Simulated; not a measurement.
# La4Sb4Au4, a composed functional: a self-consistent calculation at fixed positions

Program: an electronic-structure code (development build), plane waves with its own PAW datasets. The cell is strained, with displaced atoms. It was generated, and needn't be a real material.

## Input

Lengths are in Å, energies in eV and positions fractional. Keys for the starting density, mixing and convergence are left out.

```yaml
crystal:
  lattice:
    - [2.218339, 4.037949, -0.028308]
    - [-2.386228, 4.134875, -0.04302]
    - [0.053384, -0.149435, 17.269408]
  atoms:
    - { symbol: La, position: [0.004697, 0.002042, 0.003827] }
    - { symbol: La, position: [0.002837, 0.003624, 0.492172] }
    - { symbol: Sb, position: [0.312587, 0.369869, 0.105373] }
    - { symbol: Sb, position: [0.635914, 0.697985, 0.609929] }
    - { symbol: Sb, position: [0.30648, 0.324295, 0.376984] }
    - { symbol: Sb, position: [0.738706, 0.641953, 0.901142] }
    - { symbol: Au, position: [0.305832, 0.292674, 0.665255] }
    - { symbol: Au, position: [0.67732, 0.607644, 0.145418] }
    - { symbol: Au, position: [0.322232, 0.309309, 0.822496] }
    - { symbol: Au, position: [0.642554, 0.692342, 0.337746] }
    - { symbol: La, position: [0.039079, 0.984045, 0.264071] }
    - { symbol: La, position: [0.999988, 0.965083, 0.765561] }
kpoints:
  mp_grid: { grid: [5, 5, 1], shift: [0.5, 0.5, 0.5] }
magnetization:
  spin_polarized: false
scf:
  occupations: { method: fermi_dirac }
  lower_state_search: "off"
hamiltonian:
  pseudopotentials: { kind: paw }
  xc: { exchange: { rpbe: 0.15, slater: 0.85 }, correlation: lda }
basis:
  ecutwfc: 420
```

## Result

- Free energy: -101630.3031 eV per cell, -8469.1919 eV per atom (its zero depends on the PAW datasets)
- Energy extrapolated to zero smearing: -101630.2658 eV per cell
- Valence electrons: 180
- k-points at the start of the run: 13
- Spin: not polarised

Electrons near each atom are the smooth valence density's integral over a sphere (radii in Å: La 1.40, Sb 1.40, Au 1.40). The spheres may overlap, only waves up to 11 Å⁻¹ are summed, and the values aren't ionic charges.

| Atom | Electrons |
|---|---|
| La 1 | 8.22 |
| La 2 | 8.15 |
| Sb 3 | 13.33 |
| Sb 4 | 13.22 |
| Sb 5 | 13.33 |
| Sb 6 | 13.27 |
| Au 7 | 17.95 |
| Au 8 | 17.96 |
| Au 9 | 18.06 |
| Au 10 | 18.07 |
| La 11 | 8.30 |
| La 12 | 8.29 |

Long-wave Fourier components of the smooth valence density, as its integral over the cell times exp(-iG·r), in electrons:

| h k l | d, Å | Re | Im |
|---|---|---|---|
| 0 0 1 | 17.267 | 2.17 | 0.01 |
| 0 0 2 | 8.634 | -21.1 | 1.05 |
| 0 0 3 | 5.756 | 7.45 | -9.98 |
| 0 0 4 | 4.317 | -49.4 | -12.7 |
| 1 1 0 | 4.083 | -33.9 | -6.58 |
| 0 1 0 | 4.082 | -24.6 | -1.98 |
| 1 1 -1 | 3.989 | 21.6 | 12.7 |
| 0 1 -1 | 3.985 | -28.2 | -7.02 |
| 0 1 1 | 3.960 | 8.84 | 5.84 |
| 1 1 1 | 3.958 | -15.3 | -8.90 |
| 1 0 0 | 3.940 | -19.0 | -5.13 |
| 1 0 -1 | 3.844 | -11.4 | 2.45 |
| 1 0 1 | 3.838 | 21.2 | 7.74 |
| 1 1 -2 | 3.716 | 14.6 | 0.03 |

This state isn't known to be the ground state.
